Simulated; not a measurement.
# Ba4O12V2Re2, PBE +U: a self-consistent calculation at fixed positions

Program: an electronic-structure code (development build), plane waves with its own PAW datasets. The cell is a known structure type with other elements put in, at an estimated volume. It was generated, and needn't be a real material.

## Input

Lengths are in Å, energies in eV and positions fractional. Keys for the starting density, mixing and convergence are left out.

```yaml
crystal:
  lattice:
    - [4.13937136, 4.13937136, 8.27874272]
    - [8.27874272, 4.13937136, 4.13937136]
    - [4.13937136, 8.27874272, 4.13937136]
  atoms:
    - { symbol: Ba, position: [0.125, 0.125, 0.125] }
    - { symbol: Ba, position: [0.625, 0.625, 0.625] }
    - { symbol: Ba, position: [0.375, 0.375, 0.375] }
    - { symbol: Ba, position: [0.875, 0.875, 0.875] }
    - { symbol: O, position: [0.375, 0.875, 0.375] }
    - { symbol: O, position: [0.875, 0.375, 0.875] }
    - { symbol: O, position: [0.375, 0.375, 0.875] }
    - { symbol: O, position: [0.875, 0.875, 0.375] }
    - { symbol: O, position: [0.125, 0.625, 0.125] }
    - { symbol: O, position: [0.625, 0.125, 0.625] }
    - { symbol: O, position: [0.125, 0.125, 0.625] }
    - { symbol: O, position: [0.625, 0.625, 0.125] }
    - { symbol: O, position: [0.375, 0.875, 0.875] }
    - { symbol: O, position: [0.875, 0.375, 0.375] }
    - { symbol: O, position: [0.125, 0.625, 0.625] }
    - { symbol: O, position: [0.625, 0.125, 0.125] }
    - { symbol: V, position: [0.0, 0.0, 0.0], spin: -2.0 }
    - { symbol: V, position: [0.5, 0.5, 0.5], spin: -2.0 }
    - { symbol: Re, position: [0.25, 0.25, 0.25], spin: 2.0 }
    - { symbol: Re, position: [0.75, 0.75, 0.75], spin: 2.0 }
kpoints:
  mp_grid: { grid: [4, 4, 4], shift: [0.0, 0.0, 0.0] }
magnetization:
  spin_polarized: true
scf:
  occupations: { method: cold, width: 0.227 }
hamiltonian:
  pseudopotentials: { kind: paw }
  xc: pbe
  hubbard:
    projectors: all-electron-ortho-atomic
    sites: [{ species: V, l: d, u_eff: 1.82 }]
basis:
  ecutwfc: 420
```

## Result

- Free energy: -58181.8858 eV per cell, -2909.0943 eV per atom (its zero depends on the PAW datasets)
- Energy extrapolated to zero smearing: -58181.8881 eV per cell
- Valence electrons: 168
- k-points at the start of the run: 36 (the crystal's symmetry wasn't imposed)
- Spin: collinear
- Total spin moment of the cell: about -0.8 μB

Electrons near each atom are the smooth valence density's integral over a sphere (radii in Å: Ba 1.40, O 0.95, V 1.40, Re 1.40). The spheres may overlap, only waves up to 11 Å⁻¹ are summed, and the values aren't ionic charges. The spin moments are the program's own, from other spheres that don't overlap.

| Atom | Electrons | Spin moment, μB |
|---|---|---|
| Ba 1 | 7.38 | 0.00 |
| Ba 2 | 7.38 | 0.00 |
| Ba 3 | 7.38 | 0.00 |
| Ba 4 | 7.38 | 0.00 |
| O 5 | 5.65 | 0.04 |
| O 6 | 5.65 | 0.04 |
| O 7 | 5.65 | 0.04 |
| O 8 | 5.65 | 0.04 |
| O 9 | 5.65 | 0.04 |
| O 10 | 5.65 | 0.04 |
| O 11 | 5.65 | 0.04 |
| O 12 | 5.65 | 0.04 |
| O 13 | 5.65 | 0.04 |
| O 14 | 5.65 | 0.04 |
| O 15 | 5.65 | 0.04 |
| O 16 | 5.65 | 0.04 |
| V 17 | 12.37 | -1.44 |
| V 18 | 12.37 | -1.44 |
| Re 19 | 13.69 | 0.70 |
| Re 20 | 13.69 | 0.70 |

Long-wave Fourier components of the smooth valence density, as its integral over the cell times exp(-iG·r), in electrons:

| h k l | d, Å | Re | Im |
|---|---|---|---|
| 1 0 1 | 4.780 | -1.66 | 0.00 |
| 1 1 0 | 4.780 | -1.70 | 0.00 |
| 0 1 1 | 4.780 | -1.70 | 0.00 |
| 2 2 2 | 4.780 | -1.70 | 0.00 |
| 2 1 1 | 4.139 | 39.7 | 0.00 |
| 1 1 2 | 4.139 | 39.7 | 0.00 |
| 1 2 1 | 4.139 | 39.7 | 0.00 |
| 0 1 -1 | 2.927 | 27.2 | 0.00 |
| 1 0 -1 | 2.927 | 27.1 | 0.00 |
| 1 -1 0 | 2.927 | 27.2 | 0.00 |
| 2 3 3 | 2.927 | 27.1 | 0.00 |
| 3 2 3 | 2.927 | 27.2 | 0.00 |
| 3 3 2 | 2.927 | 27.1 | 0.00 |
| 0 0 2 | 2.496 | 1.32 | 0.00 |

This state isn't known to be the ground state.
